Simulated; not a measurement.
# Sn2Rb4Au7, PBE: a self-consistent calculation at fixed positions

Program: an electronic-structure code (development build), plane waves with its own PAW datasets. The cell is strained, with displaced atoms. It was generated, and needn't be a real material.

## Input

Lengths are in Å, energies in eV and positions fractional. Keys for the starting density, mixing and convergence are left out.

```yaml
crystal:
  lattice:
    - [6.564173, -0.047795, 0.054676]
    - [-3.323478, 5.850543, 0.035248]
    - [-3.217928, 2.069151, 9.568966]
  atoms:
    - { symbol: Sn, position: [0.4494, 0.549107, 0.346649] }
    - { symbol: Sn, position: [0.543917, 0.455647, 0.645033] }
    - { symbol: Rb, position: [0.822797, 0.191867, 0.439504] }
    - { symbol: Rb, position: [0.199892, 0.813717, 0.564723] }
    - { symbol: Au, position: [0.011906, 0.02042, 0.998206] }
    - { symbol: Au, position: [0.788213, 0.211024, 0.767789] }
    - { symbol: Au, position: [0.787438, 0.803138, 0.768321] }
    - { symbol: Au, position: [0.184546, 0.200451, 0.772061] }
    - { symbol: Au, position: [0.20982, 0.783774, 0.234433] }
    - { symbol: Au, position: [0.821746, 0.786153, 0.236001] }
    - { symbol: Au, position: [0.207011, 0.189511, 0.232137] }
    - { symbol: Rb, position: [0.684279, 0.314105, 0.057601] }
    - { symbol: Rb, position: [0.312472, 0.687882, 0.946736] }
kpoints:
  mp_grid: { grid: [3, 3, 2], shift: [0.0, 0.0, 0.0] }
magnetization:
  spin_polarized: false
scf:
  occupations: { method: fermi_dirac }
  lower_state_search: "off"
hamiltonian:
  pseudopotentials: { kind: paw }
  xc: pbe
basis:
  ecutwfc: 420
```

## Result

- Free energy: -117166.7331 eV per cell, -9012.8256 eV per atom (its zero depends on the PAW datasets)
- Energy extrapolated to zero smearing: -117166.6866 eV per cell
- Valence electrons: 197
- k-points at the start of the run: 10
- Spin: not polarised

Electrons near each atom are the smooth valence density's integral over a sphere (radii in Å: Sn 1.40, Rb 1.40, Au 1.40). The spheres may overlap, only waves up to 11 Å⁻¹ are summed, and the values aren't ionic charges.

| Atom | Electrons |
|---|---|
| Sn 1 | 12.51 |
| Sn 2 | 12.46 |
| Rb 3 | 7.47 |
| Rb 4 | 7.46 |
| Au 5 | 18.00 |
| Au 6 | 17.96 |
| Au 7 | 17.94 |
| Au 8 | 18.04 |
| Au 9 | 18.00 |
| Au 10 | 18.04 |
| Au 11 | 17.97 |
| Rb 12 | 7.47 |
| Rb 13 | 7.47 |

Long-wave Fourier components of the smooth valence density, as its integral over the cell times exp(-iG·r), in electrons:

| h k l | d, Å | Re | Im |
|---|---|---|---|
| 0 0 1 | 9.573 | 14.7 | -0.34 |
| 0 1 0 | 5.685 | 21.3 | -1.09 |
| 1 -1 -1 | 5.638 | 22.0 | -0.30 |
| 1 0 0 | 5.601 | 23.6 | -2.20 |
| 0 1 1 | 5.439 | 51.5 | -1.00 |
| 1 -1 0 | 5.349 | 51.6 | 0.05 |
| 1 0 -1 | 5.239 | 52.2 | -0.28 |
| 0 0 2 | 4.786 | -63.7 | 1.56 |
| 1 0 1 | 4.511 | -6.52 | -2.38 |
| 1 -1 -2 | 4.481 | -7.42 | 0.83 |
| 0 1 -1 | 4.476 | -5.69 | -4.26 |
| 0 1 2 | 4.135 | -2.77 | -1.98 |
| 1 -1 1 | 4.073 | -3.04 | 0.54 |
| 1 0 -2 | 3.990 | -4.49 | -2.81 |

This state isn't known to be the ground state.
